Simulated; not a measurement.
# Sn2Er2Pt4, r2SCAN +U: a self-consistent calculation at fixed positions

Program: an electronic-structure code (development build), plane waves with its own PAW datasets. The cell is strained, with displaced atoms. It was generated, and needn't be a real material.

## Input

Lengths are in Å, energies in eV and positions fractional. Keys for the starting density, mixing and convergence are left out.

```yaml
crystal:
  lattice:
    - [2.156687, 3.988711, -0.013723]
    - [-2.154432, 3.98741, 0.047787]
    - [-0.122241, 0.039084, 8.697584]
  atoms:
    - { symbol: Sn, position: [0.011979, 0.989819, 0.975455] }
    - { symbol: Sn, position: [0.006181, 0.949994, 0.496051] }
    - { symbol: Er, position: [0.323378, 0.362332, 0.236251] }
    - { symbol: Er, position: [0.654176, 0.676375, 0.732852] }
    - { symbol: Pt, position: [0.316682, 0.321505, 0.577549] }
    - { symbol: Pt, position: [0.668027, 0.658489, 0.089359] }
    - { symbol: Pt, position: [0.326639, 0.341965, 0.900529] }
    - { symbol: Pt, position: [0.680632, 0.661466, 0.399091] }
kpoints:
  mp_grid: { grid: [5, 5, 2], shift: [0.5, 0.0, 0.5] }
magnetization:
  spin_polarized: true
scf:
  occupations: { method: fermi_dirac }
hamiltonian:
  pseudopotentials: { kind: paw }
  xc: r2scan
  hubbard:
    projectors: all-electron-ortho-atomic
    sites: [{ species: Er, l: f, u: 5.08, j: 0.43 }]
basis:
  ecutwfc: 500
```

## Result

- Free energy: -86432.2095 eV per cell, -10804.0262 eV per atom (its zero depends on the PAW datasets)
- Energy extrapolated to zero smearing: -86432.1569 eV per cell
- Valence electrons: 144
- k-points at the start of the run: 25
- Spin: collinear
- Total spin moment of the cell: about 6.2 μB

Electrons near each atom are the smooth valence density's integral over a sphere (radii in Å: Sn 1.40, Er 1.40, Pt 1.40). The spheres may overlap, only waves up to 11 Å⁻¹ are summed, and the values aren't ionic charges. The spin moments are the program's own, from other spheres that don't overlap.

| Atom | Electrons | Spin moment, μB |
|---|---|---|
| Sn 1 | 12.51 | 0.00 |
| Sn 2 | 12.58 | 0.00 |
| Er 3 | 19.95 | 3.04 |
| Er 4 | 19.95 | 3.04 |
| Pt 5 | 17.30 | -0.01 |
| Pt 6 | 17.21 | -0.01 |
| Pt 7 | 17.24 | -0.01 |
| Pt 8 | 17.25 | -0.01 |

Long-wave Fourier components of the smooth valence density, as its integral over the cell times exp(-iG·r), in electrons:

| h k l | d, Å | Re | Im |
|---|---|---|---|
| 0 0 1 | 8.695 | -1.12 | 0.40 |
| 0 0 2 | 4.347 | 8.75 | -0.60 |
| 1 1 0 | 3.988 | -24.0 | 2.16 |
| 1 0 0 | 3.793 | -20.6 | -2.58 |
| 0 1 0 | 3.791 | -25.9 | 5.16 |
| 1 1 1 | 3.637 | 8.79 | -0.90 |
| 1 1 -1 | 3.613 | -2.02 | 0.04 |
| 0 1 1 | 3.512 | -3.88 | 2.33 |
| 1 0 -1 | 3.503 | 1.80 | -1.69 |
| 1 0 1 | 3.450 | -3.68 | -1.83 |
| 0 1 -1 | 3.438 | 2.00 | -8.32 |
| 1 1 2 | 2.952 | 15.6 | 7.01 |
| 1 1 -2 | 2.926 | 20.7 | -2.73 |
| 0 1 2 | 2.899 | 22.1 | 3.44 |

This state isn't known to be the ground state. An open f shell has many self-consistent states, and a run often ends in a higher one.
